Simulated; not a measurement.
# ScRu, PBE: a self-consistent calculation at fixed positions

Program: an electronic-structure code (development build), plane waves with its own PAW datasets. The cell matches entry 1523180 of the Crystallography Open Database, at 0.981 times its volume per atom.

## Input

Lengths are in Å, energies in eV and positions fractional. Keys for the starting density, mixing and convergence are left out.

```yaml
crystal:
  lattice:
    - [3.182751, 0.0, 0.0]
    - [0.0, 3.182751, 0.0]
    - [0.0, 0.0, 3.182751]
  atoms:
    - { symbol: Sc, position: [0.5, 0.5, 0.5] }
    - { symbol: Ru, position: [0.0, 0.0, 0.0] }
kpoints:
  mp_grid: { grid: [6, 6, 6], shift: [0.5, 0.5, 0.5] }
magnetization:
  spin_polarized: false
scf:
  occupations: { method: fermi_dirac }
  lower_state_search: "off"
hamiltonian:
  pseudopotentials: { kind: paw }
  xc: pbe
basis:
  ecutwfc: 420
```

## Result

- Free energy: -8015.4390 eV per cell, -4007.7195 eV per atom (its zero depends on the PAW datasets)
- Energy extrapolated to zero smearing: -8015.3906 eV per cell
- Valence electrons: 27
- k-points at the start of the run: 10
- Spin: not polarised

Electrons near each atom are the smooth valence density's integral over a sphere (radii in Å: Sc 1.40, Ru 1.40). The spheres may overlap, only waves up to 11 Å⁻¹ are summed, and the values aren't ionic charges.

| Atom | Electrons |
|---|---|
| Sc 1 | 9.92 |
| Ru 2 | 15.21 |

Long-wave Fourier components of the smooth valence density, as its integral over the cell times exp(-iG·r), in electrons:

| h k l | d, Å | Re | Im |
|---|---|---|---|
| 0 0 1 | 3.183 | 3.52 | 0.00 |
| 0 1 0 | 3.183 | 3.52 | 0.00 |
| 1 0 0 | 3.183 | 3.52 | 0.00 |
| 0 1 1 | 2.251 | 11.7 | 0.00 |
| 0 1 -1 | 2.251 | 11.7 | 0.00 |
| 1 0 1 | 2.251 | 11.7 | 0.00 |
| 1 0 -1 | 2.251 | 11.7 | 0.00 |
| 1 1 0 | 2.251 | 11.7 | 0.00 |
| 1 -1 0 | 2.251 | 11.7 | 0.00 |
| 1 1 1 | 1.838 | 1.35 | 0.00 |
| 1 1 -1 | 1.838 | 1.35 | 0.00 |
| 1 -1 1 | 1.838 | 1.35 | 0.00 |
| 1 -1 -1 | 1.838 | 1.35 | 0.00 |
| 0 0 2 | 1.591 | 6.27 | 0.00 |

This state isn't known to be the ground state.
